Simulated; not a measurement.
# Ir2As4, r2SCAN with spin-orbit coupling: a self-consistent calculation at fixed positions

Program: an electronic-structure code (development build), plane waves with its own PAW datasets. The cell is a known structure type with other elements put in, at an estimated volume. It was generated, and needn't be a real material.

## Input

Lengths are in Å, energies in eV and positions fractional. Keys for the starting density, mixing and convergence are left out.

```yaml
crystal:
  lattice:
    - [5.364106, 0.0, 0.0]
    - [0.0, 6.135788, 0.0]
    - [0.0, 0.0, 2.986315]
  atoms:
    - { symbol: Ir, position: [0.0, 0.0, 0.0], spin: 1, spin_axis: [0.0, 0.0, 1.0] }
    - { symbol: Ir, position: [0.5, 0.5, 0.5], spin: 1, spin_axis: [0.0, 0.0, 1.0] }
    - { symbol: As, position: [0.1701, 0.3671, 0.0] }
    - { symbol: As, position: [0.8299, 0.6329, 0.0] }
    - { symbol: As, position: [0.6701, 0.1329, 0.5] }
    - { symbol: As, position: [0.3299, 0.8671, 0.5] }
kpoints:
  mp_grid: { grid: [4, 3, 6], shift: [0.0, 0.5, 0.5] }
magnetization:
  noncollinear: true
  spin_orbit: true
scf:
  occupations: { method: fermi_dirac, width: 0.043 }
hamiltonian:
  pseudopotentials: { kind: paw_fr }
  xc: r2scan
basis:
  ecutwfc: 500
```

## Result

- Free energy: -43296.0013 eV per cell, -7216.0002 eV per atom (its zero depends on the PAW datasets)
- Energy extrapolated to zero smearing: -43295.9944 eV per cell
- Valence electrons: 94
- k-points at the start of the run: 18
- Spin: spinor wavefunctions
- Total spin moment of the cell: about (0.0, 0.0, 0.2) μB

Electrons near each atom are the smooth valence density's integral over a sphere (radii in Å: Ir 1.40, As 1.40). The spheres may overlap, only waves up to 11 Å⁻¹ are summed, and the values aren't ionic charges. The spin moments are the program's own, under a smooth weight round each atom that overlaps its neighbours', so an atom can show some of a neighbour's spin and they needn't add up to the total.

| Atom | Electrons | Spin moment (x, y, z), μB |
|---|---|---|
| Ir 1 | 16.40 | 0.00, 0.00, 0.06 |
| Ir 2 | 16.40 | 0.00, 0.00, 0.06 |
| As 3 | 14.44 | 0.00, 0.00, 0.01 |
| As 4 | 14.44 | 0.00, 0.00, 0.01 |
| As 5 | 14.44 | 0.00, 0.00, 0.01 |
| As 6 | 14.44 | 0.00, 0.00, 0.01 |

Long-wave Fourier components of the smooth valence density, as the integral over the cell of the density times exp(-iG·r), in electrons:

| h k l | d, Å | Re | Im |
|---|---|---|---|
| 1 1 0 | 4.038 | 9.89 | 0.00 |
| 1 -1 0 | 4.038 | 9.89 | 0.00 |
| 0 2 0 | 3.068 | 16.4 | 0.00 |
| 0 1 1 | 2.685 | -7.24 | 0.00 |
| 0 1 -1 | 2.685 | -7.24 | 0.00 |
| 2 0 0 | 2.682 | -2.24 | 0.00 |
| 1 2 0 | 2.663 | 32.1 | 0.00 |
| 1 -2 0 | 2.663 | -32.1 | 0.00 |
| 1 0 1 | 2.609 | 34.7 | 0.00 |
| 1 0 -1 | 2.609 | 34.7 | 0.00 |
| 2 1 0 | 2.458 | -21.7 | 0.00 |
| 2 -1 0 | 2.458 | 21.7 | 0.00 |
| 1 1 1 | 2.401 | -22.1 | 0.00 |
| 1 1 -1 | 2.401 | -22.1 | 0.00 |

This state isn't known to be the ground state.
